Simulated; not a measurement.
# As4Er2Ni8, PBE: a self-consistent calculation at fixed positions

Program: an electronic-structure code (development build), plane waves with its own PAW datasets. The cell is strained, with displaced atoms. It was generated, and needn't be a real material.

## Input

Lengths are in Å, energies in eV and positions fractional. Keys for the starting density, mixing and convergence are left out.

```yaml
crystal:
  lattice:
    - [7.199611, -0.018751, 0.051247]
    - [-0.018751, 7.252528, -0.031499]
    - [0.026683, -0.016401, 3.806766]
  atoms:
    - { symbol: As, position: [0.192803, 0.788628, 0.008614] }
    - { symbol: As, position: [0.67206, 0.743167, 0.568151] }
    - { symbol: As, position: [0.780085, 0.247471, 0.016456] }
    - { symbol: As, position: [0.259621, 0.255559, 0.525447] }
    - { symbol: Er, position: [0.022516, 0.024081, 0.480344] }
    - { symbol: Er, position: [0.508389, 0.50979, 0.976631] }
    - { symbol: Ni, position: [0.319226, 0.097867, 0.957216] }
    - { symbol: Ni, position: [0.409292, 0.853564, 0.392008] }
    - { symbol: Ni, position: [0.679045, 0.879189, 0.9882] }
    - { symbol: Ni, position: [0.593059, 0.154893, 0.514374] }
    - { symbol: Ni, position: [0.865918, 0.385203, 0.463484] }
    - { symbol: Ni, position: [0.863834, 0.67165, 0.966742] }
    - { symbol: Ni, position: [0.156354, 0.591468, 0.482859] }
    - { symbol: Ni, position: [0.103377, 0.386186, 0.968015] }
kpoints:
  mp_grid: { grid: [3, 3, 5], shift: [0.0, 0.0, 0.0] }
magnetization:
  spin_polarized: false
scf:
  occupations: { method: fermi_dirac }
  lower_state_search: "off"
hamiltonian:
  pseudopotentials: { kind: paw }
  xc: pbe
basis:
  ecutwfc: 420
```

## Result

- Free energy: -90316.4211 eV per cell, -6451.1729 eV per atom (its zero depends on the PAW datasets)
- Energy extrapolated to zero smearing: -90315.7806 eV per cell
- Valence electrons: 248
- k-points at the start of the run: 23
- Spin: not polarised

Electrons near each atom are the smooth valence density's integral over a sphere (radii in Å: As 1.40, Er 1.40, Ni 1.38). The spheres may overlap, only waves up to 11 Å⁻¹ are summed, and the values aren't ionic charges.

| Atom | Electrons |
|---|---|
| As 1 | 14.51 |
| As 2 | 15.44 |
| As 3 | 14.64 |
| As 4 | 14.88 |
| Er 5 | 20.26 |
| Er 6 | 20.18 |
| Ni 7 | 18.11 |
| Ni 8 | 18.08 |
| Ni 9 | 18.81 |
| Ni 10 | 17.69 |
| Ni 11 | 18.08 |
| Ni 12 | 18.20 |
| Ni 13 | 17.83 |
| Ni 14 | 17.99 |

Long-wave Fourier components of the smooth valence density, as its integral over the cell times exp(-iG·r), in electrons:

| h k l | d, Å | Re | Im |
|---|---|---|---|
| 0 1 0 | 7.252 | 0.46 | 1.02 |
| 1 0 0 | 7.199 | 2.42 | -1.51 |
| 1 -1 0 | 5.122 | -12.3 | 4.97 |
| 1 1 0 | 5.096 | -25.1 | -13.3 |
| 0 0 1 | 3.806 | 3.72 | 3.36 |
| 0 2 0 | 3.626 | -13.8 | 2.61 |
| 2 0 0 | 3.599 | -16.8 | -16.4 |
| 1 0 1 | 3.385 | -11.8 | 6.34 |
| 0 1 -1 | 3.382 | -19.0 | 18.6 |
| 0 1 1 | 3.358 | -11.2 | 8.08 |
| 1 0 -1 | 3.345 | -2.65 | 8.71 |
| 1 -2 0 | 3.245 | 13.9 | -20.7 |
| 1 2 0 | 3.232 | -2.52 | -12.7 |
| 2 -1 0 | 3.231 | -13.4 | 2.87 |

This state isn't known to be the ground state.
